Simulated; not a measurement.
# Cr4O8H4, PBE: a self-consistent calculation at fixed positions

Program: an electronic-structure code (development build), plane waves with its own PAW datasets. The cell is a known structure type with other elements put in, at an estimated volume. It was generated, and needn't be a real material. It carries a charge of +2 e.

## Input

Lengths are in Å, energies in eV and positions fractional. Keys for the starting density, mixing and convergence are left out.

```yaml
crystal:
  lattice:
    - [2.8249272, 0.0, 0.0]
    - [1.4124641, -6.01132002, 0.0]
    - [0.0, 0.0, -7.2862711]
  atoms:
    - { symbol: Cr, position: [0.6834, 0.6332, 0.375] }
    - { symbol: Cr, position: [0.6834, 0.6332, 0.875] }
    - { symbol: Cr, position: [0.3166, 0.3668, 0.125] }
    - { symbol: Cr, position: [0.3166, 0.3668, 0.625] }
    - { symbol: O, position: [0.2901, 0.4198, 0.38435] }
    - { symbol: O, position: [0.2901, 0.4198, 0.88435] }
    - { symbol: O, position: [0.7099, 0.5802, 0.13435] }
    - { symbol: O, position: [0.7099, 0.5802, 0.63435] }
    - { symbol: O, position: [0.0818, 0.8364, 0.3828] }
    - { symbol: O, position: [0.0818, 0.8364, 0.8828] }
    - { symbol: O, position: [0.9182, 0.1636, 0.1328] }
    - { symbol: O, position: [0.9182, 0.1636, 0.6328] }
    - { symbol: H, position: [0.0202, 0.9596, 0.3098] }
    - { symbol: H, position: [0.0202, 0.9596, 0.8098] }
    - { symbol: H, position: [0.9798, 0.0404, 0.0598] }
    - { symbol: H, position: [0.9798, 0.0404, 0.5598] }
kpoints:
  mp_grid: { grid: [6, 3, 3], shift: [0.5, 0.5, 0.5] }
magnetization:
  spin_polarized: true
scf:
  occupations: { method: gaussian, width: 0.0527 }
hamiltonian:
  pseudopotentials: { kind: paw }
  xc: pbe
total_charge: 2
basis:
  ecutwfc: 420
```

## Result

- Free energy: -18137.8600 eV per cell, -1133.6162 eV per atom (its zero depends on the PAW datasets)
- Energy extrapolated to zero smearing: -18137.8564 eV per cell
- Valence electrons: 106
- k-points at the start of the run: 18
- Spin: collinear
- Total spin moment of the cell: about 10.0 μB

Electrons near each atom are the smooth valence density's integral over a sphere (radii in Å: Cr 1.40, O 0.95, H 0.66). The spheres may overlap, only waves up to 11 Å⁻¹ are summed, and the values aren't ionic charges. The spin moments are the program's own, from other spheres that don't overlap.

| Atom | Electrons | Spin moment, μB |
|---|---|---|
| Cr 1 | 15.11 | 1.90 |
| Cr 2 | 15.11 | 1.90 |
| Cr 3 | 15.11 | 1.90 |
| Cr 4 | 15.11 | 1.90 |
| O 5 | 5.87 | 0.02 |
| O 6 | 5.87 | 0.02 |
| O 7 | 5.87 | 0.02 |
| O 8 | 5.87 | 0.02 |
| O 9 | 5.97 | 0.00 |
| O 10 | 5.97 | 0.00 |
| O 11 | 5.97 | 0.00 |
| O 12 | 5.97 | 0.00 |
| H 13 | 1.20 | 0.01 |
| H 14 | 1.20 | 0.01 |
| H 15 | 1.20 | 0.01 |
| H 16 | 1.20 | 0.01 |

Long-wave Fourier components of the smooth valence density, as the integral over the cell of the density times exp(-iG·r), in electrons:

| h k l | d, Å | Re | Im |
|---|---|---|---|
| 0 1 0 | 6.011 | -37.7 | 0.00 |
| 0 1 2 | 3.116 | -35.3 | 0.06 |
| 0 1 -2 | 3.116 | 35.3 | 0.06 |
| 0 2 0 | 3.006 | -0.90 | 0.00 |
| 1 0 0 | 2.750 | -1.72 | 0.00 |
| 1 1 0 | 2.750 | -1.72 | 0.00 |
| 0 2 2 | 2.318 | 4.88 | 2.24 |
| 0 2 -2 | 2.318 | -4.88 | 2.24 |
| 1 2 0 | 2.309 | 40.6 | 0.00 |
| 1 -1 0 | 2.309 | 40.6 | 0.00 |
| 1 0 2 | 2.195 | -6.53 | -2.06 |
| 1 0 -2 | 2.195 | 6.53 | -2.06 |
| 1 1 2 | 2.195 | 6.53 | 2.06 |
| 1 1 -2 | 2.195 | -6.53 | 2.06 |

This state isn't known to be the ground state.
